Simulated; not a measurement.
# ReN2P6, r2SCAN: a self-consistent calculation at fixed positions

Program: an electronic-structure code (development build), plane waves with its own PAW datasets. The cell is a known structure type with other elements put in, then strained and with its atoms displaced. It was generated, and needn't be a real material.

## Input

Lengths are in Å, energies in eV and positions fractional. Keys for the starting density, mixing and convergence are left out.

```yaml
crystal:
  lattice:
    - [3.323419, 5.78171, -0.003125]
    - [-3.437164, 5.84738, -0.011836]
    - [0.006778, -0.006721, 5.239684]
  atoms:
    - { symbol: Re, position: [0.009749, 0.006835, 0.999061] }
    - { symbol: "N", position: [0.686163, 0.655032, 0.699051] }
    - { symbol: "N", position: [0.319132, 0.35338, 0.337899] }
    - { symbol: P, position: [0.316151, 0.851989, 0.247437] }
    - { symbol: P, position: [0.847915, 0.30742, 0.212944] }
    - { symbol: P, position: [0.828225, 0.83399, 0.199375] }
    - { symbol: P, position: [0.150242, 0.156775, 0.768697] }
    - { symbol: P, position: [0.164219, 0.69073, 0.763758] }
    - { symbol: P, position: [0.683847, 0.154512, 0.781469] }
kpoints:
  mp_grid: { grid: [3, 3, 4], shift: [0.5, 0.0, 0.0] }
magnetization:
  spin_polarized: false
scf:
  occupations: { method: fermi_dirac }
  lower_state_search: "off"
hamiltonian:
  pseudopotentials: { kind: paw }
  xc: r2scan
basis:
  ecutwfc: 500
```

## Result

- Free energy: -16182.6545 eV per cell, -1798.0727 eV per atom (its zero depends on the PAW datasets)
- Energy extrapolated to zero smearing: -16182.4686 eV per cell
- Valence electrons: 55
- k-points at the start of the run: 19
- Spin: not polarised

Electrons near each atom are the smooth valence density's integral over a sphere (radii in Å: Re 1.40, N 1.02, P 1.39). The spheres may overlap, only waves up to 11 Å⁻¹ are summed, and the values aren't ionic charges.

| Atom | Electrons |
|---|---|
| Re 1 | 15.02 |
| N 2 | 4.11 |
| N 3 | 4.10 |
| P 4 | 4.22 |
| P 5 | 4.45 |
| P 6 | 4.05 |
| P 7 | 4.48 |
| P 8 | 4.15 |
| P 9 | 4.22 |

Long-wave Fourier components of the smooth valence density, as its integral over the cell times exp(-iG·r), in electrons:

| h k l | d, Å | Re | Im |
|---|---|---|---|
| 0 1 0 | 5.894 | 12.9 | -0.38 |
| 1 1 0 | 5.814 | 12.8 | -1.66 |
| 1 0 0 | 5.795 | 13.8 | -0.61 |
| 0 0 1 | 5.240 | 11.7 | 0.66 |
| 0 1 -1 | 3.923 | 15.1 | -0.16 |
| 0 1 1 | 3.909 | 10.9 | -0.11 |
| 1 1 -1 | 3.897 | 10.2 | -1.61 |
| 1 0 1 | 3.888 | 9.88 | 1.52 |
| 1 1 1 | 3.887 | 14.3 | -1.20 |
| 1 0 -1 | 3.885 | 15.2 | 1.02 |
| 1 2 0 | 3.391 | 12.5 | -2.52 |
| 1 -1 0 | 3.380 | 12.4 | 0.17 |
| 2 1 0 | 3.334 | 12.2 | -2.85 |
| 0 2 0 | 2.947 | 1.44 | -0.73 |

This state isn't known to be the ground state.
